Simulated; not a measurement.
# Co2Y2Hg4, a composed functional: a self-consistent calculation at fixed positions

Program: an electronic-structure code (development build), plane waves with its own PAW datasets. The cell is a known structure type with other elements put in, then strained and with its atoms displaced. It was generated, and needn't be a real material.

## Input

Lengths are in Å, energies in eV and positions fractional. Keys for the starting density, mixing and convergence are left out.

```yaml
crystal:
  lattice:
    - [4.383985, 0.014266, 0.025742]
    - [2.174768, -5.252204, -0.007486]
    - [-0.043548, -0.028523, -7.359956]
  atoms:
    - { symbol: Co, position: [0.784623, 0.409332, 0.736887] }
    - { symbol: Co, position: [0.204251, 0.562879, 0.246879] }
    - { symbol: "Y", position: [0.050156, 0.846398, 0.762007] }
    - { symbol: "Y", position: [0.997838, 0.101635, 0.233862] }
    - { symbol: Hg, position: [0.354497, 0.284535, 0.965145] }
    - { symbol: Hg, position: [0.669657, 0.720686, 0.486279] }
    - { symbol: Hg, position: [0.579558, 0.734838, 0.078414] }
    - { symbol: Hg, position: [0.311665, 0.27486, 0.52558] }
kpoints:
  mp_grid: { grid: [5, 4, 3], shift: [0.0, 0.5, 0.0] }
magnetization:
  spin_polarized: false
scf:
  occupations: { method: fermi_dirac }
  lower_state_search: "off"
hamiltonian:
  pseudopotentials: { kind: paw }
  xc: { exchange: r2scan, correlation: pbe }
basis:
  ecutwfc: 500
```

## Result

- Free energy: -73283.6887 eV per cell, -9160.4611 eV per atom (its zero depends on the PAW datasets)
- Energy extrapolated to zero smearing: -73283.5640 eV per cell
- Valence electrons: 136
- k-points at the start of the run: 30
- Spin: not polarised

Electrons near each atom are the smooth valence density's integral over a sphere (radii in Å: Co 1.39, Y 1.40, Hg 1.40). The spheres may overlap, only waves up to 11 Å⁻¹ are summed, and the values aren't ionic charges.

| Atom | Electrons |
|---|---|
| Co 1 | 16.51 |
| Co 2 | 16.63 |
| Y 3 | 8.74 |
| Y 4 | 8.81 |
| Hg 5 | 18.72 |
| Hg 6 | 18.76 |
| Hg 7 | 18.75 |
| Hg 8 | 18.74 |

Long-wave Fourier components of the smooth valence density, as its integral over the cell times exp(-iG·r), in electrons:

| h k l | d, Å | Re | Im |
|---|---|---|---|
| 0 0 1 | 7.359 | -1.65 | -3.37 |
| 0 1 0 | 5.259 | -26.8 | -0.28 |
| 0 1 1 | 4.295 | 20.1 | -1.15 |
| 0 1 -1 | 4.263 | -15.5 | 0.15 |
| 1 0 0 | 4.056 | -15.2 | -7.41 |
| 1 1 0 | 4.037 | -23.1 | -3.21 |
| 0 0 2 | 3.680 | 8.99 | -11.2 |
| 1 0 -1 | 3.573 | 9.33 | -8.42 |
| 1 1 -1 | 3.551 | 0.94 | -0.71 |
| 1 0 1 | 3.531 | -22.0 | -3.41 |
| 1 1 1 | 3.528 | 18.2 | 4.89 |
| 0 1 2 | 3.026 | 15.5 | -1.28 |
| 0 1 -2 | 3.004 | 0.56 | -5.02 |
| 1 -1 0 | 2.747 | 28.0 | 4.87 |

This state isn't known to be the ground state.
